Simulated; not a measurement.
# ZrRb2Cl6, PBE: a self-consistent calculation at fixed positions

Program: an electronic-structure code (development build), plane waves with its own PAW datasets. The cell is strained, with displaced atoms. It was generated, and needn't be a real material.

## Input

Lengths are in Å, energies in eV and positions fractional. Keys for the starting density, mixing and convergence are left out.

```yaml
crystal:
  lattice:
    - [0.195938, 5.381836, 5.239638]
    - [5.282112, 0.278553, 5.157023]
    - [5.218063, 5.235172, 0.342602]
  atoms:
    - { symbol: Zr, position: [0.996298, 0.972307, 0.040667] }
    - { symbol: Rb, position: [0.281609, 0.23507, 0.210102] }
    - { symbol: Rb, position: [0.758274, 0.750411, 0.739347] }
    - { symbol: Cl, position: [0.779924, 0.239865, 0.223096] }
    - { symbol: Cl, position: [0.232519, 0.770536, 0.237624] }
    - { symbol: Cl, position: [0.250576, 0.753635, 0.778905] }
    - { symbol: Cl, position: [0.772011, 0.236819, 0.744676] }
    - { symbol: Cl, position: [0.237228, 0.196801, 0.765635] }
    - { symbol: Cl, position: [0.764616, 0.789136, 0.21656] }
kpoints:
  mp_grid: { grid: [3, 3, 3], shift: [0.5, 0.5, 0.5] }
magnetization:
  spin_polarized: false
scf:
  occupations: { method: fermi_dirac }
  lower_state_search: "off"
hamiltonian:
  pseudopotentials: { kind: paw }
  xc: pbe
basis:
  ecutwfc: 420
```

## Result

- Free energy: -17211.5886 eV per cell, -1912.3987 eV per atom (its zero depends on the PAW datasets)
- Energy extrapolated to zero smearing: -17211.5886 eV per cell
- Valence electrons: 72
- k-points at the start of the run: 14
- Spin: not polarised

Electrons near each atom are the smooth valence density's integral over a sphere (radii in Å: Zr 1.40, Rb 1.40, Cl 1.28). The spheres may overlap, only waves up to 11 Å⁻¹ are summed, and the values aren't ionic charges.

| Atom | Electrons |
|---|---|
| Zr 1 | 10.55 |
| Rb 2 | 7.44 |
| Rb 3 | 7.43 |
| Cl 4 | 6.30 |
| Cl 5 | 6.34 |
| Cl 6 | 6.27 |
| Cl 7 | 6.22 |
| Cl 8 | 6.32 |
| Cl 9 | 6.43 |

Long-wave Fourier components of the smooth valence density, as the integral over the cell of the density times exp(-iG·r), in electrons:

| h k l | d, Å | Re | Im |
|---|---|---|---|
| 1 1 1 | 6.221 | 13.4 | -0.42 |
| 1 0 0 | 5.913 | 12.1 | 0.17 |
| 0 1 0 | 5.786 | 15.1 | 1.60 |
| 0 0 1 | 5.685 | 14.4 | -1.78 |
| 1 0 1 | 5.155 | 6.81 | -3.58 |
| 0 1 1 | 5.146 | 7.51 | -2.04 |
| 1 1 0 | 5.009 | 7.73 | 1.11 |
| 2 1 1 | 3.750 | 9.10 | -3.17 |
| 1 1 2 | 3.683 | 8.12 | 1.61 |
| 1 2 1 | 3.682 | 9.75 | 1.53 |
| 1 -1 0 | 3.602 | 8.27 | -2.29 |
| 1 0 -1 | 3.504 | 7.99 | -0.19 |
| 0 1 -1 | 3.453 | 8.32 | 2.74 |
| 2 1 2 | 3.209 | 8.10 | -2.01 |

This state isn't known to be the ground state.
